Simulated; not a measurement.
# Mn4ErLi, PBE +U: a self-consistent calculation at fixed positions

Program: an electronic-structure code (development build), plane waves with its own PAW datasets. The cell is a known structure type with other elements put in, at an estimated volume. It was generated, and needn't be a real material.

## Input

Lengths are in Å, energies in eV and positions fractional. Keys for the starting density, mixing and convergence are left out.

```yaml
crystal:
  lattice:
    - [3.99903408, 0.0, 0.0]
    - [-1.99951704, 3.46326577, 0.0]
    - [0.0, 0.0, 6.36577062]
  atoms:
    - { symbol: Mn, position: [0.6667, 0.3333, 0.22249], spin: 4.5 }
    - { symbol: Mn, position: [0.6666, 0.3333, 0.77751], spin: -4.5 }
    - { symbol: Mn, position: [0.3333, 0.6667, 0.30839], spin: 4.5 }
    - { symbol: Mn, position: [0.3334, 0.6667, 0.69161], spin: -4.5 }
    - { symbol: Er, position: [0.0, 0.0, 0.0], spin: 3.0 }
    - { symbol: Li, position: [0.0, 0.0, 0.5], spin: 0.0 }
kpoints:
  mp_grid: { grid: [5, 5, 3], shift: [0.0, 0.0, 0.5] }
magnetization:
  spin_polarized: true
scf:
  occupations: { method: gaussian, width: 0.0388 }
hamiltonian:
  pseudopotentials: { kind: paw }
  xc: pbe
  hubbard:
    projectors: atomic
    sites:
      - { species: Er, l: f, u: 6.02, j: 0.77 }
      - { species: Mn, l: d, u: 4.0, j: 0.62 }
basis:
  ecutwfc: 420
```

## Result

- Free energy: -27876.1979 eV per cell, -4646.0330 eV per atom (its zero depends on the PAW datasets)
- Energy extrapolated to zero smearing: -27876.1976 eV per cell
- Valence electrons: 85
- k-points at the start of the run: 38
- Spin: collinear
- Total spin moment of the cell: about 3.2 μB

Electrons near each atom are the smooth valence density's integral over a sphere (radii in Å: Mn 1.40, Er 1.40, Li 1.40). The spheres may overlap, only waves up to 11 Å⁻¹ are summed, and the values aren't ionic charges. The spin moments are the program's own, from other spheres that don't overlap.

| Atom | Electrons | Spin moment, μB |
|---|---|---|
| Mn 1 | 14.74 | -3.05 |
| Mn 2 | 14.72 | 3.14 |
| Mn 3 | 14.61 | 3.52 |
| Mn 4 | 14.61 | -3.54 |
| Er 5 | 20.22 | 3.05 |
| Li 6 | 3.21 | 0.00 |

Long-wave Fourier components of the smooth valence density, as its integral over the cell times exp(-iG·r), in electrons:

| h k l | d, Å | Re | Im |
|---|---|---|---|
| 0 0 1 | 6.366 | 11.9 | -0.01 |
| 0 1 0 | 3.463 | -4.66 | -0.07 |
| 1 0 0 | 3.463 | -4.67 | 0.08 |
| 1 -1 0 | 3.463 | -4.66 | -0.06 |
| 0 0 2 | 3.183 | -19.3 | 0.00 |
| 0 1 1 | 3.042 | 14.5 | -9.59 |
| 0 1 -1 | 3.042 | 14.5 | -9.62 |
| 1 0 1 | 3.042 | 14.5 | 9.62 |
| 1 0 -1 | 3.042 | 14.5 | 9.64 |
| 1 -1 1 | 3.042 | 14.5 | -9.58 |
| 1 -1 -1 | 3.042 | 14.5 | -9.62 |
| 0 1 2 | 2.344 | 28.1 | 3.07 |
| 0 1 -2 | 2.344 | 28.0 | 3.00 |
| 1 0 2 | 2.344 | 28.1 | -3.10 |

This state isn't known to be the ground state. An open f shell has many self-consistent states, and a run often ends in a higher one.
